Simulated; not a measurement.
# Sb4Yb4Pd4, PBE: a self-consistent calculation at fixed positions

Program: an electronic-structure code (development build), plane waves with its own PAW datasets. The cell is a crystal's, with a point defect. It was generated, and needn't be a real material.

## Input

Lengths are in Å, energies in eV and positions fractional. Keys for the starting density, mixing and convergence are left out.

```yaml
crystal:
  lattice:
    - [-6.710119, 0.113177, 0.131933]
    - [-0.131933, -0.094154, 6.563361]
    - [3.175916, 6.687725, 3.12156]
  atoms:
    - { symbol: Sb, position: [0.74802, 0.251428, 0.493874] }
    - { symbol: Sb, position: [0.278331, 0.763255, 0.512694] }
    - { symbol: Yb, position: [0.008468, 0.496223, 0.004381] }
    - { symbol: Sb, position: [0.480443, 0.009179, 0.979739] }
    - { symbol: Sb, position: [0.022305, 0.960592, 0.020806] }
    - { symbol: Yb, position: [0.498856, 0.513154, 0.013737] }
    - { symbol: Yb, position: [0.761886, 0.725973, 0.524762] }
    - { symbol: Yb, position: [0.256559, 0.243312, 0.515516] }
    - { symbol: Pd, position: [0.878054, 0.107774, 0.279554] }
    - { symbol: Pd, position: [0.380868, 0.61481, 0.261194] }
    - { symbol: Pd, position: [0.625188, 0.900218, 0.722841] }
    - { symbol: Pd, position: [0.145728, 0.372999, 0.756393] }
kpoints:
  mp_grid: { grid: [3, 3, 3], shift: [0.0, 0.5, 0.0] }
magnetization:
  spin_polarized: false
scf:
  occupations: { method: fermi_dirac }
  lower_state_search: "off"
hamiltonian:
  pseudopotentials: { kind: paw }
  xc: pbe
basis:
  ecutwfc: 420
```

## Result

- Free energy: -109016.7054 eV per cell, -9084.7254 eV per atom (its zero depends on the PAW datasets)
- Energy extrapolated to zero smearing: -109016.4483 eV per cell
- Valence electrons: 228
- k-points at the start of the run: 14
- Spin: not polarised

Electrons near each atom are the smooth valence density's integral over a sphere (radii in Å: Sb 1.40, Yb 1.40, Pd 1.40). The spheres may overlap, only waves up to 11 Å⁻¹ are summed, and the values aren't ionic charges.

| Atom | Electrons |
|---|---|
| Sb 1 | 13.18 |
| Sb 2 | 13.14 |
| Yb 3 | 22.12 |
| Sb 4 | 13.10 |
| Sb 5 | 13.01 |
| Yb 6 | 22.11 |
| Yb 7 | 22.14 |
| Yb 8 | 22.15 |
| Pd 9 | 17.33 |
| Pd 10 | 17.42 |
| Pd 11 | 17.44 |
| Pd 12 | 17.38 |

Long-wave Fourier components of the smooth valence density, as its integral over the cell times exp(-iG·r), in electrons:

| h k l | d, Å | Re | Im |
|---|---|---|---|
| 0 0 1 | 6.786 | -6.32 | 3.62 |
| 1 0 0 | 6.094 | -3.63 | -5.68 |
| 0 1 0 | 5.973 | -16.5 | 1.84 |
| 1 0 -1 | 5.930 | 0.90 | -5.33 |
| 0 1 1 | 5.838 | -19.4 | 6.56 |
| 1 1 0 | 4.785 | -16.7 | 0.94 |
| 1 -1 -1 | 4.596 | -17.1 | -0.48 |
| 1 1 1 | 3.917 | 12.5 | -59.5 |
| 1 1 -1 | 3.905 | 15.8 | 65.9 |
| 1 -1 0 | 3.885 | 17.8 | 46.9 |
| 1 0 1 | 3.811 | 3.64 | -9.52 |
| 0 1 -1 | 3.776 | -19.3 | -0.31 |
| 1 -1 -2 | 3.730 | 15.5 | -45.2 |
| 1 0 -2 | 3.692 | -1.16 | -4.94 |

This state isn't known to be the ground state.
